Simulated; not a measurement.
# In16S16, r2SCAN: a self-consistent calculation at fixed positions

Program: an electronic-structure code (development build), plane waves with its own PAW datasets. The cell is a crystal's, with a point defect. It was generated, and needn't be a real material.

## Input

Lengths are in Å, energies in eV and positions fractional. Keys for the starting density, mixing and convergence are left out.

```yaml
crystal:
  lattice:
    - [8.993233, 0.00073, -0.014902]
    - [0.000874, 10.809366, 0.003745]
    - [-0.013215, 0.002773, 7.969595]
  atoms:
    - { symbol: In, position: [0.08669, 0.136273, 0.010107] }
    - { symbol: In, position: [0.051684, 0.118801, 0.49881] }
    - { symbol: In, position: [0.555974, 0.138372, 0.992166] }
    - { symbol: In, position: [0.560524, 0.116535, 0.444921] }
    - { symbol: In, position: [0.446566, 0.888021, 0.006194] }
    - { symbol: In, position: [0.435323, 0.888467, 0.533313] }
    - { symbol: In, position: [0.945665, 0.87889, 0.993079] }
    - { symbol: In, position: [0.915089, 0.874497, 0.499998] }
    - { symbol: In, position: [0.298657, 0.364395, 0.272833] }
    - { symbol: In, position: [0.266834, 0.370122, 0.768896] }
    - { symbol: S, position: [0.798438, 0.377222, 0.253269] }
    - { symbol: In, position: [0.815191, 0.370303, 0.74576] }
    - { symbol: In, position: [0.209032, 0.613781, 0.285889] }
    - { symbol: In, position: [0.180997, 0.617378, 0.71217] }
    - { symbol: In, position: [0.672136, 0.64097, 0.251118] }
    - { symbol: In, position: [0.677066, 0.637557, 0.759012] }
    - { symbol: S, position: [0.493317, 0.361635, 0.036562] }
    - { symbol: S, position: [0.508721, 0.366356, 0.513953] }
    - { symbol: S, position: [0.996973, 0.343169, 0.982344] }
    - { symbol: S, position: [0.014203, 0.358223, 0.513112] }
    - { symbol: S, position: [0.007145, 0.663333, 0.0204] }
    - { symbol: In, position: [0.971771, 0.637398, 0.507248] }
    - { symbol: S, position: [0.517372, 0.65054, 0.995685] }
    - { symbol: S, position: [0.456705, 0.647449, 0.460979] }
    - { symbol: S, position: [0.253436, 0.166388, 0.234961] }
    - { symbol: S, position: [0.245779, 0.135315, 0.743175] }
    - { symbol: S, position: [0.743506, 0.164165, 0.226375] }
    - { symbol: S, position: [0.760534, 0.151737, 0.762414] }
    - { symbol: S, position: [0.270655, 0.844441, 0.283331] }
    - { symbol: S, position: [0.220604, 0.862027, 0.745679] }
    - { symbol: S, position: [0.738948, 0.889552, 0.204915] }
    - { symbol: S, position: [0.743837, 0.805418, 0.721148] }
kpoints:
  mp_grid: { grid: [2, 2, 3], shift: [0.5, 0.0, 0.5] }
magnetization:
  spin_polarized: false
scf:
  occupations: { method: fermi_dirac }
  lower_state_search: "off"
hamiltonian:
  pseudopotentials: { kind: paw }
  xc: r2scan
basis:
  ecutwfc: 500
```

## Result

- Free energy: -104289.0031 eV per cell, -3259.0313 eV per atom (its zero depends on the PAW datasets)
- Energy extrapolated to zero smearing: -104288.8576 eV per cell
- Valence electrons: 304
- k-points at the start of the run: 6
- Spin: not polarised

Electrons near each atom are the smooth valence density's integral over a sphere (radii in Å: In 1.40, S 1.32). The spheres may overlap, only waves up to 11 Å⁻¹ are summed, and the values aren't ionic charges.

| Atom | Electrons |
|---|---|
| In 1 | 11.55 |
| In 2 | 11.32 |
| In 3 | 11.42 |
| In 4 | 11.34 |
| In 5 | 11.28 |
| In 6 | 11.40 |
| In 7 | 11.41 |
| In 8 | 11.47 |
| In 9 | 11.60 |
| In 10 | 11.30 |
| S 11 | 4.99 |
| In 12 | 11.42 |
| In 13 | 11.44 |
| In 14 | 11.48 |
| In 15 | 11.33 |
| In 16 | 11.99 |
| S 17 | 5.27 |
| S 18 | 5.14 |
| S 19 | 5.34 |
| S 20 | 5.26 |
| S 21 | 5.26 |
| In 22 | 11.60 |
| S 23 | 5.40 |
| S 24 | 5.32 |
| S 25 | 5.57 |
| S 26 | 5.33 |
| S 27 | 5.29 |
| S 28 | 5.31 |
| S 29 | 5.32 |
| S 30 | 5.23 |
| S 31 | 5.29 |
| S 32 | 5.90 |

Long-wave Fourier components of the smooth valence density, as the integral over the cell of the density times exp(-iG·r), in electrons:

| h k l | d, Å | Re | Im |
|---|---|---|---|
| 0 1 0 | 10.809 | 1.38 | 6.93 |
| 1 0 0 | 8.993 | 3.71 | -7.60 |
| 0 0 1 | 7.970 | -10.3 | 4.00 |
| 1 1 0 | 6.914 | -15.4 | 7.14 |
| 1 -1 0 | 6.913 | 4.51 | 4.10 |
| 0 1 1 | 6.417 | 8.47 | -16.8 |
| 0 1 -1 | 6.412 | 9.27 | -5.93 |
| 1 0 -1 | 5.974 | -4.13 | -9.28 |
| 1 0 1 | 5.955 | -14.0 | 16.7 |
| 0 2 0 | 5.405 | -23.5 | -11.5 |
| 1 -1 -1 | 5.230 | 5.82 | 6.39 |
| 1 1 -1 | 5.228 | -10.7 | -6.20 |
| 1 1 1 | 5.217 | 13.4 | -9.84 |
| 1 -1 1 | 5.214 | 12.7 | -5.07 |

This state isn't known to be the ground state.
